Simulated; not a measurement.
# SeMg, Hartree-Fock: a self-consistent calculation at fixed positions

Program: an electronic-structure code (development build), plane waves with its own PAW datasets. The cell is a known structure type with other elements put in, at an estimated volume. It was generated, and needn't be a real material.

## Input

Lengths are in Å, energies in eV and positions fractional. Keys for the starting density, mixing and convergence are left out.

```yaml
crystal:
  lattice:
    - [0.0, 2.679558, 2.679558]
    - [2.679558, 0.0, 2.679558]
    - [2.679558, 2.679558, 0.0]
  atoms:
    - { symbol: Se, position: [0.5, 0.5, 0.5] }
    - { symbol: Mg, position: [0.0, 0.0, 0.0] }
kpoints:
  mp_grid: { grid: [4, 4, 4], shift: [0, 0, 0] }
magnetization:
  spin_polarized: false
scf:
  occupations: { method: fermi_dirac, width: 0.1496 }
hamiltonian:
  pseudopotentials: { kind: paw }
  xc: hf
basis:
  ecutwfc: 420
```

## Result

The hybrid ran on the mesh above. Its free energy and density were then corrected to a 6×6×6 mesh, by adding the change that a PBE run showed between the two meshes.

- Free energy: -7346.4006 eV per cell, -3673.2003 eV per atom (its zero depends on the PAW datasets)
- Valence electrons: 26
- k-points at the start of the run: 8
- Spin: not polarised

Electrons near each atom are the smooth valence density's integral over a sphere (radii in Å: Se 1.40, Mg 1.40). The spheres may overlap, only waves up to 11 Å⁻¹ are summed, and the values aren't ionic charges.

| Atom | Electrons |
|---|---|
| Se 1 | 15.39 |
| Mg 2 | 8.97 |

Long-wave Fourier components of the smooth valence density, as its integral over the cell times exp(-iG·r), in electrons:

| h k l | d, Å | Re | Im |
|---|---|---|---|
| 1 1 1 | 3.094 | -4.09 | 0.00 |
| 0 0 1 | 3.094 | -4.09 | 0.00 |
| 0 1 0 | 3.094 | -4.09 | 0.00 |
| 1 0 0 | 3.094 | -4.09 | 0.00 |
| 0 1 1 | 2.680 | 16.8 | 0.00 |
| 1 0 1 | 2.680 | 16.8 | 0.00 |
| 1 1 0 | 2.680 | 16.8 | 0.00 |
| 1 1 2 | 1.895 | 12.9 | 0.00 |
| 1 2 1 | 1.895 | 12.9 | 0.00 |
| 1 -1 0 | 1.895 | 12.9 | 0.00 |
| 2 1 1 | 1.895 | 12.9 | 0.00 |
| 0 1 -1 | 1.895 | 12.9 | 0.00 |
| 1 0 -1 | 1.895 | 12.9 | 0.00 |
| 1 2 0 | 1.616 | -1.12 | 0.00 |

This state isn't known to be the ground state.
